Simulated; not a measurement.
# Ba4Ta2Ga2N2, r2SCAN: a self-consistent calculation at fixed positions

Program: an electronic-structure code (development build), plane waves with its own PAW datasets. The cell is a known structure type with other elements put in, then strained and with its atoms displaced. It was generated, and needn't be a real material.

## Input

Lengths are in Å, energies in eV and positions fractional. Keys for the starting density, mixing and convergence are left out.

```yaml
crystal:
  lattice:
    - [7.269112, 0.013634, 0.001168]
    - [0.007918, 4.22902, 0.001729]
    - [-3.019288, -0.002046, 8.865165]
  atoms:
    - { symbol: Ba, position: [0.801082, 0.240577, 0.037325] }
    - { symbol: Ba, position: [0.190776, 0.758835, 0.95161] }
    - { symbol: Ba, position: [0.814388, 0.258249, 0.619284] }
    - { symbol: Ba, position: [0.197311, 0.727646, 0.380855] }
    - { symbol: Ta, position: [0.330916, 0.251025, 0.707699] }
    - { symbol: Ta, position: [0.656896, 0.753959, 0.29376] }
    - { symbol: Ga, position: [0.463979, 0.242655, 0.245034] }
    - { symbol: Ga, position: [0.541057, 0.74466, 0.750966] }
    - { symbol: "N", position: [0.18974, 0.240428, 0.17006] }
    - { symbol: "N", position: [0.814894, 0.757578, 0.821881] }
kpoints:
  mp_grid: { grid: [3, 4, 2], shift: [0.5, 0.0, 0.0] }
magnetization:
  spin_polarized: false
scf:
  occupations: { method: fermi_dirac, width: 0.0543 }
  lower_state_search: "off"
hamiltonian:
  pseudopotentials: { kind: paw }
  xc: r2scan
basis:
  ecutwfc: 500
```

## Result

- Free energy: -52092.8920 eV per cell, -5209.2892 eV per atom (its zero depends on the PAW datasets)
- Energy extrapolated to zero smearing: -52092.8458 eV per cell
- Valence electrons: 102
- k-points at the start of the run: 14
- Spin: not polarised

Electrons near each atom are the smooth valence density's integral over a sphere (radii in Å: Ba 1.40, Ta 1.40, Ga 1.40, N 1.02). The spheres may overlap, only waves up to 11 Å⁻¹ are summed, and the values aren't ionic charges.

| Atom | Electrons |
|---|---|
| Ba 1 | 7.39 |
| Ba 2 | 7.42 |
| Ba 3 | 7.40 |
| Ba 4 | 7.39 |
| Ta 5 | 11.08 |
| Ta 6 | 11.11 |
| Ga 7 | 12.68 |
| Ga 8 | 12.60 |
| N 9 | 4.73 |
| N 10 | 4.76 |

Long-wave Fourier components of the smooth valence density, as its integral over the cell times exp(-iG·r), in electrons:

| h k l | d, Å | Re | Im |
|---|---|---|---|
| 0 0 1 | 8.866 | 2.57 | 0.73 |
| 1 0 0 | 6.881 | -20.4 | -0.22 |
| 1 0 -1 | 6.554 | 6.48 | -1.42 |
| 1 0 1 | 4.745 | 3.16 | 1.43 |
| 1 0 -2 | 4.433 | 29.5 | 0.06 |
| 0 0 2 | 4.433 | -31.7 | 0.04 |
| 0 1 0 | 4.229 | 0.34 | -0.06 |
| 0 1 1 | 3.818 | -6.46 | -1.39 |
| 0 1 -1 | 3.816 | 9.29 | 0.26 |
| 2 0 -1 | 3.626 | 9.98 | 0.72 |
| 1 1 0 | 3.609 | -8.51 | -0.03 |
| 1 -1 0 | 3.597 | 8.19 | 0.82 |
| 1 1 -1 | 3.558 | -7.84 | -0.06 |
| 1 -1 -1 | 3.549 | 7.94 | -2.61 |

This state isn't known to be the ground state.
